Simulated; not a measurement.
# Ga2B2O6, HSE06: a self-consistent calculation at fixed positions

Program: an electronic-structure code (development build), plane waves with its own PAW datasets. The cell is strained, with displaced atoms. It was generated, and needn't be a real material.

## Input

Lengths are in Å, energies in eV and positions fractional. Keys for the starting density, mixing and convergence are left out.

```yaml
crystal:
  lattice:
    - [2.390449, 4.033104, -0.080595]
    - [-2.130515, 3.883032, -0.011868]
    - [-0.157809, -2.693989, 4.619266]
  atoms:
    - { symbol: Ga, position: [0.024834, 0.93493, 0.007727] }
    - { symbol: Ga, position: [0.508928, 0.490374, 0.505764] }
    - { symbol: B, position: [0.228285, 0.236577, 0.752937] }
    - { symbol: B, position: [0.743012, 0.74929, 0.250625] }
    - { symbol: O, position: [0.55205, 0.962996, 0.758929] }
    - { symbol: O, position: [0.226965, 0.558658, 0.729509] }
    - { symbol: O, position: [0.917148, 0.24344, 0.751586] }
    - { symbol: O, position: [0.411987, 0.090125, 0.275378] }
    - { symbol: O, position: [0.702556, 0.4873, 0.223639] }
    - { symbol: O, position: [0.080201, 0.750108, 0.259105] }
kpoints:
  mp_grid: { grid: [3, 3, 3], shift: [0, 0, 0] }
magnetization:
  spin_polarized: false
scf:
  occupations: { method: fermi_dirac }
hamiltonian:
  pseudopotentials: { kind: paw }
  xc: hse06
basis:
  ecutwfc: 420
```

## Result

The hybrid ran on the mesh above. Its free energy and density were then corrected to a 5×5×4 mesh, by adding the change that a PBE run showed between the two meshes.

- Free energy: -11286.0433 eV per cell, -1128.6043 eV per atom (its zero depends on the PAW datasets)
- Valence electrons: 68
- k-points at the start of the run: 14
- Spin: not polarised

Electrons near each atom are the smooth valence density's integral over a sphere (radii in Å: Ga 1.40, B 1.15, O 0.95). The spheres may overlap, only waves up to 11 Å⁻¹ are summed, and the values aren't ionic charges.

| Atom | Electrons |
|---|---|
| Ga 1 | 13.44 |
| Ga 2 | 13.39 |
| B 3 | 4.69 |
| B 4 | 5.07 |
| O 5 | 5.98 |
| O 6 | 5.93 |
| O 7 | 5.94 |
| O 8 | 5.93 |
| O 9 | 6.11 |
| O 10 | 5.97 |

Long-wave Fourier components of the smooth valence density, as its integral over the cell times exp(-iG·r), in electrons:

| h k l | d, Å | Re | Im |
|---|---|---|---|
| 0 0 1 | 4.586 | -0.60 | -0.05 |
| 1 0 0 | 3.832 | -1.05 | -2.12 |
| 1 1 -1 | 3.820 | 1.17 | 1.28 |
| 0 1 0 | 3.687 | -1.06 | 3.22 |
| 1 0 -1 | 3.538 | 15.8 | -1.05 |
| 1 1 0 | 3.394 | 14.1 | 2.92 |
| 0 1 -1 | 3.314 | 10.7 | 3.64 |
| 1 1 -2 | 2.623 | 20.0 | 5.23 |
| 0 1 1 | 2.572 | 20.4 | 4.07 |
| 1 0 1 | 2.570 | 18.4 | 0.68 |
| 2 1 -1 | 2.342 | 6.69 | 0.13 |
| 1 0 -2 | 2.314 | -0.41 | 0.91 |
| 0 0 2 | 2.293 | -7.38 | -1.37 |
| 1 -1 0 | 2.256 | 6.29 | -6.67 |

This state isn't known to be the ground state.
